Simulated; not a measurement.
# F6Rb2Co, a composed functional: a self-consistent calculation at fixed positions

Program: an electronic-structure code (development build), plane waves with its own PAW datasets. The cell is strained, with displaced atoms. It was generated, and needn't be a real material.

## Input

Lengths are in Å, energies in eV and positions fractional. Keys for the starting density, mixing and convergence are left out.

```yaml
crystal:
  lattice:
    - [0.10437, 4.114439, 4.193566]
    - [4.152238, 0.098546, 4.199389]
    - [4.240627, 4.208651, 0.010157]
  atoms:
    - { symbol: F, position: [0.829283, 0.203448, 0.172202] }
    - { symbol: F, position: [0.174534, 0.832322, 0.201603] }
    - { symbol: F, position: [0.191893, 0.814859, 0.8202] }
    - { symbol: F, position: [0.816647, 0.216152, 0.787477] }
    - { symbol: F, position: [0.180466, 0.232175, 0.792788] }
    - { symbol: F, position: [0.772221, 0.826737, 0.202915] }
    - { symbol: Rb, position: [0.253977, 0.242868, 0.236021] }
    - { symbol: Rb, position: [0.750987, 0.728506, 0.760833] }
    - { symbol: Co, position: [0.001862, 0.976758, 0.012854] }
kpoints:
  mp_grid: { grid: [4, 4, 4], shift: [0.5, 0.0, 0.5] }
magnetization:
  spin_polarized: false
scf:
  occupations: { method: fermi_dirac }
  lower_state_search: "off"
hamiltonian:
  pseudopotentials: { kind: paw }
  xc: { exchange: pbe, correlation: lda }
basis:
  ecutwfc: 420
```

## Result

- Free energy: -16678.1789 eV per cell, -1853.1310 eV per atom (its zero depends on the PAW datasets)
- Energy extrapolated to zero smearing: -16678.0508 eV per cell
- Valence electrons: 77
- k-points at the start of the run: 32
- Spin: not polarised

Electrons near each atom are the smooth valence density's integral over a sphere (radii in Å: F 0.96, Rb 1.40, Co 1.39). The spheres may overlap, only waves up to 11 Å⁻¹ are summed, and the values aren't ionic charges.

| Atom | Electrons |
|---|---|
| F 1 | 6.90 |
| F 2 | 7.01 |
| F 3 | 7.07 |
| F 4 | 6.82 |
| F 5 | 6.75 |
| F 6 | 6.87 |
| Rb 7 | 7.48 |
| Rb 8 | 7.48 |
| Co 9 | 23.48 |

Long-wave Fourier components of the smooth valence density, as its integral over the cell times exp(-iG·r), in electrons:

| h k l | d, Å | Re | Im |
|---|---|---|---|
| 1 1 1 | 4.873 | 27.3 | -0.29 |
| 0 0 1 | 4.857 | 28.3 | -0.78 |
| 0 1 0 | 4.719 | 26.3 | 0.21 |
| 1 0 0 | 4.710 | 28.8 | 0.23 |
| 1 1 0 | 4.191 | 16.5 | -1.69 |
| 0 1 1 | 4.141 | 18.6 | -3.54 |
| 1 0 1 | 4.109 | 17.7 | -0.31 |
| 1 1 2 | 2.987 | 15.3 | 1.39 |
| 1 2 1 | 2.951 | 13.8 | 4.35 |
| 1 0 -1 | 2.940 | 15.1 | -0.04 |
| 2 1 1 | 2.936 | 14.4 | -1.37 |
| 0 1 -1 | 2.933 | 13.1 | 5.92 |
| 1 -1 0 | 2.851 | 14.9 | -0.43 |
| 2 2 1 | 2.534 | 10.1 | 1.01 |

This state isn't known to be the ground state.
